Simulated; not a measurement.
# O6Sr2CuTe, r2SCAN: a self-consistent calculation at fixed positions

Program: an electronic-structure code (development build), plane waves with its own PAW datasets. The cell is a slab in vacuum. It was generated, and needn't be a real material.

## Input

Lengths are in Å, energies in eV and positions fractional. Keys for the starting density, mixing and convergence are left out.

```yaml
crystal:
  lattice:
    - [9.392492, 0.0, 0.0]
    - [-1.516466, 5.113883, 0.0]
    - [0.0, 0.0, 11.321813]
  atoms:
    - { symbol: O, position: [0.869859, 0.465288, 0.181978] }
    - { symbol: O, position: [0.625207, 0.397791, 0.085905] }
    - { symbol: O, position: [0.541445, 0.866428, 0.047382] }
    - { symbol: O, position: [0.836236, 0.929878, 0.161985] }
    - { symbol: O, position: [0.067635, 0.804976, 0.090825] }
    - { symbol: O, position: [0.374258, 0.470004, 0.14405] }
    - { symbol: Sr, position: [0.087457, 0.343462, 0.067536] }
    - { symbol: Sr, position: [0.332777, 0.957713, 0.17533] }
    - { symbol: Cu, position: [0.68857, 0.128837, 0.122364] }
    - { symbol: Te, position: [0.441227, 0.556054, 0.018933] }
kpoints:
  mp_grid: { grid: [2, 4, 1], shift: [0.5, 0.0, 0.0] }
magnetization:
  spin_polarized: true
scf:
  occupations: { method: cold, width: 0.0112 }
hamiltonian:
  pseudopotentials: { kind: paw }
  xc: r2scan
basis:
  ecutwfc: 500
```

## Result

- Free energy: -24135.1694 eV per cell, -2413.5169 eV per atom (its zero depends on the PAW datasets)
- Energy extrapolated to zero smearing: -24135.1694 eV per cell
- Valence electrons: 91
- k-points at the start of the run: 4
- Spin: collinear
- Total spin moment of the cell: about 3.0 μB

Electrons near each atom are the smooth valence density's integral over a sphere (radii in Å: O 0.95, Sr 1.40, Cu 1.40, Te 1.40). The spheres may overlap, only waves up to 11 Å⁻¹ are summed, and the values aren't ionic charges. The spin moments are the program's own, from other spheres that don't overlap.

| Atom | Electrons | Spin moment, μB |
|---|---|---|
| O 1 | 5.27 | 1.15 |
| O 2 | 5.59 | 0.11 |
| O 3 | 5.97 | 0.02 |
| O 4 | 5.31 | 0.98 |
| O 5 | 5.45 | 0.18 |
| O 6 | 6.14 | 0.00 |
| Sr 7 | 7.99 | -0.01 |
| Sr 8 | 8.01 | 0.00 |
| Cu 9 | 19.22 | 0.46 |
| Te 10 | 16.11 | 0.00 |

Long-wave Fourier components of the smooth valence density, as its integral over the cell times exp(-iG·r), in electrons:

| h k l | d, Å | Re | Im |
|---|---|---|---|
| 0 0 1 | 11.322 | 66.2 | -50.0 |
| 1 0 0 | 9.005 | -18.8 | 8.22 |
| 1 0 1 | 7.048 | -7.89 | 9.02 |
| 1 0 -1 | 7.048 | -26.1 | -0.38 |
| 0 0 2 | 5.661 | 16.2 | -60.5 |
| 1 -1 0 | 5.115 | -9.00 | 13.3 |
| 0 1 0 | 5.114 | -1.99 | -5.45 |
| 1 0 2 | 4.793 | -0.21 | 2.88 |
| 1 0 -2 | 4.793 | -24.5 | -12.1 |
| 1 -1 1 | 4.661 | -1.69 | 24.9 |
| 1 -1 -1 | 4.661 | -4.90 | 2.53 |
| 0 1 1 | 4.660 | -11.2 | -8.94 |
| 0 1 -1 | 4.660 | 1.04 | 2.71 |
| 2 0 0 | 4.503 | 2.01 | -0.51 |

This state isn't known to be the ground state.
